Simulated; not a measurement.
# Ni2F3O, HSE06: a self-consistent calculation at fixed positions

Program: an electronic-structure code (development build), plane waves with its own PAW datasets. The cell is a crystal's, with a point defect. It was generated, and needn't be a real material.

## Input

Lengths are in Å, energies in eV and positions fractional. Keys for the starting density, mixing and convergence are left out.

```yaml
crystal:
  lattice:
    - [4.531528, 0.044331, 0.021392]
    - [0.044331, 4.356545, -0.016794]
    - [0.014184, -0.011135, 3.004736]
  atoms:
    - { symbol: Ni, position: [0.006602, 0.98234, 0.974598], spin: 2.0 }
    - { symbol: Ni, position: [0.478393, 0.49771, 0.498455], spin: -2.0 }
    - { symbol: F, position: [0.311492, 0.312933, 0.005336] }
    - { symbol: F, position: [0.19172, 0.805081, 0.520206] }
    - { symbol: F, position: [0.72504, 0.694263, 0.015352] }
    - { symbol: O, position: [0.806622, 0.186036, 0.543177] }
kpoints:
  mp_grid: { grid: [2, 3, 4], shift: [0, 0, 0] }
magnetization:
  spin_polarized: true
scf:
  occupations: { method: methfessel_paxton, width: 0.1776 }
hamiltonian:
  pseudopotentials: { kind: paw }
  xc: hse06
total_charge: -2
basis:
  ecutwfc: 420
```

## Result

The hybrid ran on the mesh above. Its free energy and density were then corrected to a 4×4×6 mesh, by adding the change that a PBE run showed between the two meshes.

- Free energy: -14645.0323 eV per cell, -2440.8387 eV per atom (its zero depends on the PAW datasets)
- Valence electrons: 65
- k-points at the start of the run: 14
- Spin: collinear
- Total spin moment of the cell: about 1.0 μB

Electrons near each atom are the smooth valence density's integral over a sphere (radii in Å: Ni 1.38, F 0.96, O 0.95). The spheres may overlap, only waves up to 11 Å⁻¹ are summed, and the values aren't ionic charges. The spin moments are the program's own, from other spheres that don't overlap.

| Atom | Electrons | Spin moment, μB |
|---|---|---|
| Ni 1 | 19.10 | 1.51 |
| Ni 2 | 18.84 | -0.82 |
| F 3 | 6.93 | 0.02 |
| F 4 | 6.98 | 0.04 |
| F 5 | 6.91 | 0.05 |
| O 6 | 5.88 | 0.15 |

Long-wave Fourier components of the smooth valence density, as its integral over the cell times exp(-iG·r), in electrons:

| h k l | d, Å | Re | Im |
|---|---|---|---|
| 1 0 0 | 4.531 | 0.72 | -3.03 |
| 0 1 0 | 4.356 | -0.65 | 2.40 |
| 1 1 0 | 3.172 | 29.1 | 4.62 |
| 1 -1 0 | 3.109 | 30.9 | -1.74 |
| 0 0 1 | 3.005 | 0.65 | 3.24 |
| 1 0 1 | 2.515 | 18.9 | 5.25 |
| 1 0 -1 | 2.493 | 18.9 | -0.36 |
| 0 1 -1 | 2.482 | 17.4 | -2.36 |
| 0 1 1 | 2.464 | 18.2 | 3.42 |
| 2 0 0 | 2.265 | 9.20 | 3.29 |
| 1 1 1 | 2.183 | -15.1 | 3.44 |
| 1 1 -1 | 2.180 | -14.5 | -3.85 |
| 0 2 0 | 2.178 | 10.3 | 3.44 |
| 1 -1 1 | 2.174 | 13.9 | -3.36 |

This state isn't known to be the ground state.
